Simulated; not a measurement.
# Y4Ca8N4, r2SCAN: a self-consistent calculation at fixed positions

Program: an electronic-structure code (development build), plane waves with its own PAW datasets. The cell is a known structure type with other elements put in, at an estimated volume. It was generated, and needn't be a real material.

## Input

Lengths are in Å, energies in eV and positions fractional. Keys for the starting density, mixing and convergence are left out.

```yaml
crystal:
  lattice:
    - [0.0, 5.505648, 5.505648]
    - [5.505648, 0.0, 5.505648]
    - [5.505648, 5.505648, 0.0]
  atoms:
    - { symbol: "Y", position: [0.0, 0.0, 0.0] }
    - { symbol: "Y", position: [0.5, 0.0, 0.0] }
    - { symbol: "Y", position: [0.0, 0.0, 0.5] }
    - { symbol: "Y", position: [0.0, 0.5, 0.0] }
    - { symbol: Ca, position: [0.25, 0.25, 0.25] }
    - { symbol: Ca, position: [0.25, 0.75, 0.75] }
    - { symbol: Ca, position: [0.25, 0.25, 0.75] }
    - { symbol: Ca, position: [0.75, 0.25, 0.75] }
    - { symbol: Ca, position: [0.75, 0.25, 0.25] }
    - { symbol: Ca, position: [0.75, 0.75, 0.75] }
    - { symbol: Ca, position: [0.25, 0.75, 0.25] }
    - { symbol: Ca, position: [0.75, 0.75, 0.25] }
    - { symbol: "N", position: [0.5, 0.5, 0.5] }
    - { symbol: "N", position: [0.0, 0.5, 0.5] }
    - { symbol: "N", position: [0.5, 0.5, 0.0] }
    - { symbol: "N", position: [0.5, 0.0, 0.5] }
kpoints:
  mp_grid: { grid: [3, 3, 3], shift: [0.0, 0.0, 0.0] }
magnetization:
  spin_polarized: false
scf:
  occupations: { method: fermi_dirac }
  lower_state_search: "off"
hamiltonian:
  pseudopotentials: { kind: paw }
  xc: r2scan
basis:
  ecutwfc: 500
```

## Result

- Free energy: -31534.5701 eV per cell, -1970.9106 eV per atom (its zero depends on the PAW datasets)
- Energy extrapolated to zero smearing: -31534.4734 eV per cell
- Valence electrons: 144
- k-points at the start of the run: 4
- Spin: not polarised

Electrons near each atom are the smooth valence density's integral over a sphere (radii in Å: Y 1.40, Ca 1.40, N 1.02). The spheres may overlap, only waves up to 11 Å⁻¹ are summed, and the values aren't ionic charges.

| Atom | Electrons |
|---|---|
| Y 1 | 9.26 |
| Y 2 | 9.26 |
| Y 3 | 9.26 |
| Y 4 | 9.26 |
| Ca 5 | 8.66 |
| Ca 6 | 8.66 |
| Ca 7 | 8.66 |
| Ca 8 | 8.66 |
| Ca 9 | 8.66 |
| Ca 10 | 8.66 |
| Ca 11 | 8.66 |
| Ca 12 | 8.66 |
| N 13 | 4.45 |
| N 14 | 4.45 |
| N 15 | 4.45 |
| N 16 | 4.45 |

Long-wave Fourier components of the smooth valence density, as its integral over the cell times exp(-iG·r), in electrons:

| h k l | d, Å | Re | Im |
|---|---|---|---|
| 0 0 1 | 6.357 | 8.57 | 0.00 |
| 0 1 0 | 6.357 | 8.57 | 0.00 |
| 1 0 0 | 6.357 | 8.57 | 0.00 |
| 1 1 1 | 6.357 | -8.57 | 0.00 |
| 1 2 1 | 3.893 | -0.44 | 0.00 |
| 2 1 1 | 3.893 | -0.44 | 0.00 |
| 0 1 -1 | 3.893 | 0.44 | 0.00 |
| 1 0 -1 | 3.893 | 0.44 | 0.00 |
| 1 1 2 | 3.893 | -0.44 | 0.00 |
| 1 -1 0 | 3.893 | 0.44 | 0.00 |
| 0 1 2 | 3.320 | 3.93 | 0.00 |
| 0 2 1 | 3.320 | 3.93 | 0.00 |
| 1 0 2 | 3.320 | 3.93 | 0.00 |
| 1 1 -1 | 3.320 | -3.93 | 0.00 |

This state isn't known to be the ground state.
